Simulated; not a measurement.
# BiZr2NaF6, PBE: a self-consistent calculation at fixed positions

Program: an electronic-structure code (development build), plane waves with its own PAW datasets. The cell is a known structure type with other elements put in, then strained and with its atoms displaced. It was generated, and needn't be a real material.

## Input

Lengths are in Å, energies in eV and positions fractional. Keys for the starting density, mixing and convergence are left out.

```yaml
crystal:
  lattice:
    - [0.008318, 4.064457, 4.013021]
    - [4.078172, -0.061029, 4.082368]
    - [3.966219, 4.021851, 0.050924]
  atoms:
    - { symbol: Bi, position: [0.002642, 0.005806, 0.986886] }
    - { symbol: Zr, position: [0.260273, 0.262759, 0.244565] }
    - { symbol: Zr, position: [0.76324, 0.751519, 0.743967] }
    - { symbol: Na, position: [0.513271, 0.502449, 0.511675] }
    - { symbol: F, position: [0.733262, 0.249039, 0.256953] }
    - { symbol: F, position: [0.252665, 0.779687, 0.219676] }
    - { symbol: F, position: [0.249421, 0.750767, 0.756834] }
    - { symbol: F, position: [0.767318, 0.23449, 0.751059] }
    - { symbol: F, position: [0.217218, 0.25829, 0.757837] }
    - { symbol: F, position: [0.749372, 0.780082, 0.229026] }
kpoints:
  mp_grid: { grid: [4, 4, 4], shift: [0.0, 0.0, 0.0] }
magnetization:
  spin_polarized: false
scf:
  occupations: { method: fermi_dirac }
  lower_state_search: "off"
hamiltonian:
  pseudopotentials: { kind: paw }
  xc: pbe
basis:
  ecutwfc: 420
```

## Result

- Free energy: -27090.5391 eV per cell, -2709.0539 eV per atom (its zero depends on the PAW datasets)
- Energy extrapolated to zero smearing: -27090.3710 eV per cell
- Valence electrons: 90
- k-points at the start of the run: 36
- Spin: not polarised

Electrons near each atom are the smooth valence density's integral over a sphere (radii in Å: Bi 1.40, Zr 1.40, Na 1.40, F 0.96). The spheres may overlap, only waves up to 11 Å⁻¹ are summed, and the values aren't ionic charges.

| Atom | Electrons |
|---|---|
| Bi 1 | 14.10 |
| Zr 2 | 9.91 |
| Zr 3 | 9.91 |
| Na 4 | 9.12 |
| F 5 | 6.76 |
| F 6 | 6.79 |
| F 7 | 6.81 |
| F 8 | 6.83 |
| F 9 | 6.84 |
| F 10 | 6.82 |

Long-wave Fourier components of the smooth valence density, as its integral over the cell times exp(-iG·r), in electrons:

| h k l | d, Å | Re | Im |
|---|---|---|---|
| 0 1 0 | 4.756 | 5.43 | -0.43 |
| 1 1 1 | 4.662 | 5.61 | 1.65 |
| 1 0 0 | 4.647 | 4.66 | 0.54 |
| 0 0 1 | 4.582 | 5.48 | 1.59 |
| 1 0 1 | 4.073 | 14.0 | 1.64 |
| 1 1 0 | 4.021 | 14.2 | 0.13 |
| 0 1 1 | 4.016 | 14.0 | 0.08 |
| 1 -1 0 | 2.897 | 14.8 | 1.34 |
| 1 2 1 | 2.885 | 14.6 | -2.50 |
| 0 1 -1 | 2.867 | 15.3 | 2.14 |
| 2 1 1 | 2.856 | 14.5 | -3.16 |
| 1 1 2 | 2.824 | 14.2 | -1.07 |
| 1 0 -1 | 2.800 | 14.3 | -5.26 |
| 1 -1 1 | 2.477 | -1.97 | 1.47 |

This state isn't known to be the ground state.
